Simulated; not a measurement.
# Sn4Fe6Sc, PBE: a self-consistent calculation at fixed positions

Program: an electronic-structure code (development build), plane waves with its own PAW datasets. The cell is a known structure type with other elements put in, then strained and with its atoms displaced. It was generated, and needn't be a real material.

## Input

Lengths are in Å, energies in eV and positions fractional. Keys for the starting density, mixing and convergence are left out.

```yaml
crystal:
  lattice:
    - [-0.050438, 5.562995, -0.008555]
    - [4.711724, -2.825182, -0.06224]
    - [3.220278, -0.017975, -6.997112]
  atoms:
    - { symbol: Sn, position: [0.328291, 0.666473, 0.504003] }
    - { symbol: Sn, position: [0.664524, 0.338363, 0.49815] }
    - { symbol: Sn, position: [0.120431, 0.237086, 0.879495] }
    - { symbol: Sn, position: [0.88665, 0.762665, 0.111767] }
    - { symbol: Fe, position: [0.3958, 0.79916, 0.198431] }
    - { symbol: Fe, position: [0.596615, 0.188188, 0.806325] }
    - { symbol: Sc, position: [0.987641, 0.978609, 0.509752] }
    - { symbol: Fe, position: [0.610378, 0.726056, 0.806641] }
    - { symbol: Fe, position: [0.884711, 0.277088, 0.193731] }
    - { symbol: Fe, position: [0.403896, 0.291769, 0.190791] }
    - { symbol: Fe, position: [0.11536, 0.712822, 0.8131] }
kpoints:
  mp_grid: { grid: [4, 4, 3], shift: [0.0, 0.0, 0.5] }
magnetization:
  spin_polarized: false
scf:
  occupations: { method: fermi_dirac }
  lower_state_search: "off"
hamiltonian:
  pseudopotentials: { kind: paw }
  xc: pbe
basis:
  ecutwfc: 420
```

## Result

- Free energy: -53103.7128 eV per cell, -4827.6103 eV per atom (its zero depends on the PAW datasets)
- Energy extrapolated to zero smearing: -53103.2715 eV per cell
- Valence electrons: 163
- k-points at the start of the run: 26
- Spin: not polarised

Electrons near each atom are the smooth valence density's integral over a sphere (radii in Å: Sn 1.40, Fe 1.40, Sc 1.40). The spheres may overlap, only waves up to 11 Å⁻¹ are summed, and the values aren't ionic charges.

| Atom | Electrons |
|---|---|
| Sn 1 | 12.61 |
| Sn 2 | 12.60 |
| Sn 3 | 12.89 |
| Sn 4 | 12.90 |
| Fe 5 | 15.80 |
| Fe 6 | 15.81 |
| Sc 7 | 9.76 |
| Fe 8 | 15.69 |
| Fe 9 | 15.61 |
| Fe 10 | 15.64 |
| Fe 11 | 15.68 |

Long-wave Fourier components of the smooth valence density, as its integral over the cell times exp(-iG·r), in electrons:

| h k l | d, Å | Re | Im |
|---|---|---|---|
| 0 0 1 | 6.951 | 15.5 | 0.98 |
| 1 -1 0 | 4.686 | -10.6 | 0.04 |
| 1 0 0 | 4.609 | -9.77 | 0.52 |
| 0 1 1 | 4.598 | -8.83 | 1.30 |
| 1 -1 -1 | 4.396 | 2.61 | -0.29 |
| 1 0 1 | 4.347 | 2.28 | 0.27 |
| 0 1 0 | 4.229 | -2.76 | 1.77 |
| 0 1 2 | 3.534 | -0.55 | 2.09 |
| 1 -1 1 | 3.520 | 7.61 | 0.42 |
| 1 0 -1 | 3.479 | 9.32 | -1.11 |
| 0 0 2 | 3.475 | -28.7 | 0.05 |
| 1 -1 -2 | 3.172 | 19.1 | -0.87 |
| 1 0 2 | 3.159 | 19.1 | -0.04 |
| 0 1 -1 | 3.072 | 13.4 | -2.29 |

This state isn't known to be the ground state.
